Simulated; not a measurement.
# O2Li, PBEsol: a self-consistent calculation at fixed positions

Program: an electronic-structure code (development build), plane waves with its own PAW datasets. The cell is a known structure type with other elements put in, then strained and with its atoms displaced. It was generated, and needn't be a real material.

## Input

Lengths are in Å, energies in eV and positions fractional. Keys for the starting density, mixing and convergence are left out.

```yaml
crystal:
  lattice:
    - [-0.019595, 2.263967, 2.255191]
    - [2.252139, -0.011649, 2.247244]
    - [2.236325, 2.240208, 0.004164]
  atoms:
    - { symbol: O, position: [0.290813, 0.253864, 0.156158] }
    - { symbol: O, position: [0.812521, 0.726924, 0.707097] }
    - { symbol: Li, position: [0.000243, 0.977152, 0.990709] }
kpoints:
  mp_grid: { grid: [7, 7, 7], shift: [0.5, 0.5, 0.0] }
magnetization:
  spin_polarized: false
scf:
  occupations: { method: methfessel_paxton, width: 0.0461 }
  lower_state_search: "off"
hamiltonian:
  pseudopotentials: { kind: paw }
  xc: pbesol
basis:
  ecutwfc: 420
```

## Result

- Free energy: -1319.4392 eV per cell, -439.8131 eV per atom (its zero depends on the PAW datasets)
- Energy extrapolated to zero smearing: -1319.4391 eV per cell
- Valence electrons: 15
- k-points at the start of the run: 172
- Spin: not polarised

Electrons near each atom are the smooth valence density's integral over a sphere (radii in Å: O 0.95, Li 1.40). The spheres may overlap, only waves up to 11 Å⁻¹ are summed, and the values aren't ionic charges.

| Atom | Electrons |
|---|---|
| O 1 | 5.30 |
| O 2 | 5.30 |
| Li 3 | 4.99 |

Long-wave Fourier components of the smooth valence density, as its integral over the cell times exp(-iG·r), in electrons:

| h k l | d, Å | Re | Im |
|---|---|---|---|
| 1 0 0 | 2.622 | 2.27 | -0.15 |
| 0 1 0 | 2.610 | 1.10 | 0.22 |
| 1 1 1 | 2.592 | 0.64 | 0.17 |
| 0 0 1 | 2.586 | 2.85 | 0.58 |
| 1 0 1 | 2.258 | -4.90 | -0.60 |
| 0 1 1 | 2.254 | -4.29 | -2.82 |
| 1 1 0 | 2.249 | -4.83 | 1.99 |
| 1 -1 0 | 1.608 | 4.99 | -1.70 |
| 2 1 1 | 1.598 | 5.10 | -0.37 |
| 1 0 -1 | 1.593 | 4.16 | -2.78 |
| 1 2 1 | 1.591 | 5.00 | 1.30 |
| 0 1 -1 | 1.589 | 4.84 | -1.28 |
| 1 1 2 | 1.583 | 4.30 | 2.41 |
| 2 0 1 | 1.369 | 0.28 | 0.21 |

This state isn't known to be the ground state.
